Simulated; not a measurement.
# Th, PBE with spin-orbit coupling: a self-consistent calculation at fixed positions

Program: an electronic-structure code (development build), plane waves with its own PAW datasets. The cell is a known structure type with other elements put in, at an estimated volume. It was generated, and needn't be a real material.

## Input

Lengths are in Å, energies in eV and positions fractional. Keys for the starting density, mixing and convergence are left out.

```yaml
crystal:
  lattice:
    - [-2.032562, 2.032562, 2.032562]
    - [2.032562, -2.032562, 2.032562]
    - [2.032562, 2.032562, -2.032562]
  atoms:
    - { symbol: Th, position: [0.0, 0.0, 0.0] }
kpoints:
  mp_grid: { grid: [6, 6, 6], shift: [0.0, 0.0, 0.0] }
magnetization:
  noncollinear: true
  spin_orbit: true
scf:
  occupations: { method: fermi_dirac, width: 0.1053 }
hamiltonian:
  pseudopotentials: { kind: paw_fr }
  xc: pbe
basis:
  ecutwfc: 420
```

## Result

- Free energy: -13306.8219 eV per cell, -13306.8219 eV per atom (its zero depends on the PAW datasets)
- Energy extrapolated to zero smearing: -13306.7819 eV per cell
- Valence electrons: 12
- k-points at the start of the run: 16
- Spin: spinor wavefunctions, with every site's spin moment under 0.01 μB

Electrons near each atom are the smooth valence density's integral over a sphere (radii in Å: Th 1.40). The spheres may overlap, only waves up to 11 Å⁻¹ are summed, and the values aren't ionic charges.

| Atom | Electrons |
|---|---|
| Th 1 | 8.58 |

Long-wave Fourier components of the smooth valence density, as its integral over the cell times exp(-iG·r), in electrons:

| h k l | d, Å | Re | Im |
|---|---|---|---|
| 0 0 1 | 2.874 | 3.41 | 0.00 |
| 0 1 0 | 2.874 | 3.41 | 0.00 |
| 0 1 -1 | 2.874 | 3.41 | 0.00 |
| 1 0 0 | 2.874 | 3.41 | 0.00 |
| 1 0 -1 | 2.874 | 3.41 | 0.00 |
| 1 -1 0 | 2.874 | 3.41 | 0.00 |
| 1 1 -1 | 2.033 | 1.15 | 0.00 |
| 1 -1 1 | 2.033 | 1.15 | 0.00 |
| 1 -1 -1 | 2.033 | 1.15 | 0.00 |
| 2 -1 -1 | 1.660 | 0.18 | 0.00 |
| 0 1 1 | 1.660 | 0.18 | 0.00 |
| 0 1 -2 | 1.660 | 0.18 | 0.00 |
| 0 2 -1 | 1.660 | 0.18 | 0.00 |
| 1 0 1 | 1.660 | 0.18 | 0.00 |

This state isn't known to be the ground state.
